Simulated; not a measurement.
# Lu3MgBi4O8Br2, r2SCAN: a self-consistent calculation at fixed positions

Program: an electronic-structure code (development build), plane waves with its own PAW datasets. The cell is a stack of two films. It was generated, and needn't be a real material.

## Input

Lengths are in Å, energies in eV and positions fractional. Keys for the starting density, mixing and convergence are left out.

```yaml
crystal:
  lattice:
    - [3.828986, -0.047923, -0.044909]
    - [-0.047923, 3.614253, -0.037658]
    - [-0.272567, -0.228558, 23.151836]
  atoms:
    - { symbol: Lu, position: [0.303778, 0.564252, 0.037542] }
    - { symbol: Mg, position: [0.786208, 0.076666, 0.131735] }
    - { symbol: Lu, position: [0.795786, 0.715811, 0.4061] }
    - { symbol: Lu, position: [0.743232, 0.698867, 0.820364] }
    - { symbol: Bi, position: [0.304779, 0.196532, 0.303465] }
    - { symbol: Bi, position: [0.30016, 0.195087, 0.71566] }
    - { symbol: Bi, position: [0.316345, 0.223816, 0.532471] }
    - { symbol: Bi, position: [0.321744, 0.186218, 0.931202] }
    - { symbol: O, position: [0.287987, 0.696297, 0.357465] }
    - { symbol: O, position: [0.310143, 0.710514, 0.756032] }
    - { symbol: O, position: [0.824721, 0.202787, 0.343188] }
    - { symbol: O, position: [0.798261, 0.152038, 0.757227] }
    - { symbol: O, position: [0.295037, 0.616695, 0.473967] }
    - { symbol: O, position: [0.289995, 0.687091, 0.867813] }
    - { symbol: O, position: [0.763861, 0.162553, 0.461401] }
    - { symbol: O, position: [0.822572, 0.167032, 0.883519] }
    - { symbol: Br, position: [0.771388, 0.623599, 0.203949] }
    - { symbol: Br, position: [0.858589, 0.738987, 0.627012] }
kpoints:
  mp_grid: { grid: [5, 5, 1], shift: [0.0, 0.0, 0.0] }
magnetization:
  spin_polarized: false
scf:
  occupations: { method: fermi_dirac }
  lower_state_search: "off"
hamiltonian:
  pseudopotentials: { kind: paw }
  xc: r2scan
basis:
  ecutwfc: 500
```

## Result

- Free energy: -105943.8846 eV per cell, -5885.7714 eV per atom (its zero depends on the PAW datasets)
- Energy extrapolated to zero smearing: -105943.8299 eV per cell
- Valence electrons: 207
- k-points at the start of the run: 13
- Spin: not polarised

Electrons near each atom are the smooth valence density's integral over a sphere (radii in Å: Lu 1.40, Mg 1.40, Bi 1.40, O 0.95, Br 1.40). The spheres may overlap, only waves up to 11 Å⁻¹ are summed, and the values aren't ionic charges.

| Atom | Electrons |
|---|---|
| Lu 1 | 22.79 |
| Mg 2 | 9.02 |
| Lu 3 | 23.14 |
| Lu 4 | 23.16 |
| Bi 5 | 12.91 |
| Bi 6 | 13.11 |
| Bi 7 | 12.70 |
| Bi 8 | 12.83 |
| O 9 | 5.80 |
| O 10 | 5.90 |
| O 11 | 5.83 |
| O 12 | 5.82 |
| O 13 | 5.72 |
| O 14 | 5.75 |
| O 15 | 5.71 |
| O 16 | 5.75 |
| Br 17 | 6.23 |
| Br 18 | 6.13 |

Long-wave Fourier components of the smooth valence density, as its integral over the cell times exp(-iG·r), in electrons:

| h k l | d, Å | Re | Im |
|---|---|---|---|
| 0 0 1 | 23.143 | -0.90 | 11.9 |
| 0 0 2 | 11.572 | 2.80 | 46.9 |
| 0 0 3 | 7.714 | -3.80 | -37.8 |
| 0 0 4 | 5.786 | -3.28 | -16.5 |
| 0 0 5 | 4.629 | 5.29 | -3.48 |
| 0 0 6 | 3.857 | 2.82 | -18.1 |
| 1 0 0 | 3.827 | -10.5 | -1.67 |
| 1 0 -1 | 3.791 | -11.0 | -9.22 |
| 1 0 1 | 3.761 | -6.23 | -19.8 |
| 1 0 -2 | 3.660 | 16.9 | -25.4 |
| 0 1 0 | 3.613 | -11.2 | 11.8 |
| 1 0 2 | 3.608 | -27.9 | -20.9 |
| 0 1 -1 | 3.581 | -6.42 | -0.63 |
| 0 1 1 | 3.558 | -13.3 | 3.70 |

This state isn't known to be the ground state.
